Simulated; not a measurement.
# Ag2F8Au2, PBE: a self-consistent calculation at fixed positions

Program: an electronic-structure code (development build), plane waves with its own PAW datasets. The cell is strained, with displaced atoms. It was generated, and needn't be a real material.

## Input

Lengths are in Å, energies in eV and positions fractional. Keys for the starting density, mixing and convergence are left out.

```yaml
crystal:
  lattice:
    - [-0.024018, 5.888633, -0.016944]
    - [5.954056, -0.024018, -0.103192]
    - [3.061393, 2.948132, -5.530569]
  atoms:
    - { symbol: Ag, position: [0.258719, 0.229793, 0.492545] }
    - { symbol: Ag, position: [0.740318, 0.751452, 0.503136] }
    - { symbol: F, position: [0.542347, 0.053113, 0.269445] }
    - { symbol: F, position: [0.0619, 0.244477, 0.225625] }
    - { symbol: F, position: [0.197814, 0.724482, 0.248035] }
    - { symbol: F, position: [0.695989, 0.547565, 0.228167] }
    - { symbol: F, position: [0.996071, 0.79137, 0.735762] }
    - { symbol: F, position: [0.493827, 0.018498, 0.726174] }
    - { symbol: F, position: [0.257782, 0.442324, 0.759247] }
    - { symbol: F, position: [0.798234, 0.2594, 0.764817] }
    - { symbol: Au, position: [0.483767, 0.991142, 0.00505] }
    - { symbol: Au, position: [0.0117, 0.495683, 0.984501] }
kpoints:
  mp_grid: { grid: [4, 4, 4], shift: [0.0, 0.5, 0.5] }
magnetization:
  spin_polarized: false
scf:
  occupations: { method: methfessel_paxton, width: 0.087 }
  lower_state_search: "off"
hamiltonian:
  pseudopotentials: { kind: paw }
  xc: pbe
basis:
  ecutwfc: 420
```

## Result

- Free energy: -47936.1558 eV per cell, -3994.6796 eV per atom (its zero depends on the PAW datasets)
- Energy extrapolated to zero smearing: -47936.1558 eV per cell
- Valence electrons: 132
- k-points at the start of the run: 32
- Spin: not polarised

Electrons near each atom are the smooth valence density's integral over a sphere (radii in Å: Ag 1.40, F 0.96, Au 1.40). The spheres may overlap, only waves up to 11 Å⁻¹ are summed, and the values aren't ionic charges.

| Atom | Electrons |
|---|---|
| Ag 1 | 17.73 |
| Ag 2 | 17.67 |
| F 3 | 6.61 |
| F 4 | 6.76 |
| F 5 | 6.75 |
| F 6 | 6.64 |
| F 7 | 6.73 |
| F 8 | 6.72 |
| F 9 | 6.78 |
| F 10 | 6.69 |
| Au 11 | 18.38 |
| Au 12 | 18.72 |

Long-wave Fourier components of the smooth valence density, as the integral over the cell of the density times exp(-iG·r), in electrons:

| h k l | d, Å | Re | Im |
|---|---|---|---|
| 0 0 1 | 5.468 | -0.56 | 0.57 |
| 0 1 1 | 5.306 | -3.23 | -0.90 |
| 1 0 1 | 5.198 | 2.38 | 1.76 |
| 1 0 0 | 5.172 | -0.55 | -3.83 |
| 0 1 0 | 5.152 | 2.96 | -3.00 |
| 1 -1 0 | 4.203 | -12.6 | -1.45 |
| 1 1 1 | 4.169 | -12.4 | -2.10 |
| 1 -1 -1 | 3.366 | -48.9 | 6.27 |
| 1 1 2 | 3.362 | -53.2 | -8.48 |
| 1 -1 1 | 3.300 | -50.8 | 0.61 |
| 1 1 0 | 3.270 | -53.4 | 1.16 |
| 0 1 2 | 3.158 | 4.73 | 0.47 |
| 1 0 2 | 3.108 | -1.17 | 0.70 |
| 1 0 -1 | 3.091 | 4.28 | -5.00 |

This state isn't known to be the ground state.
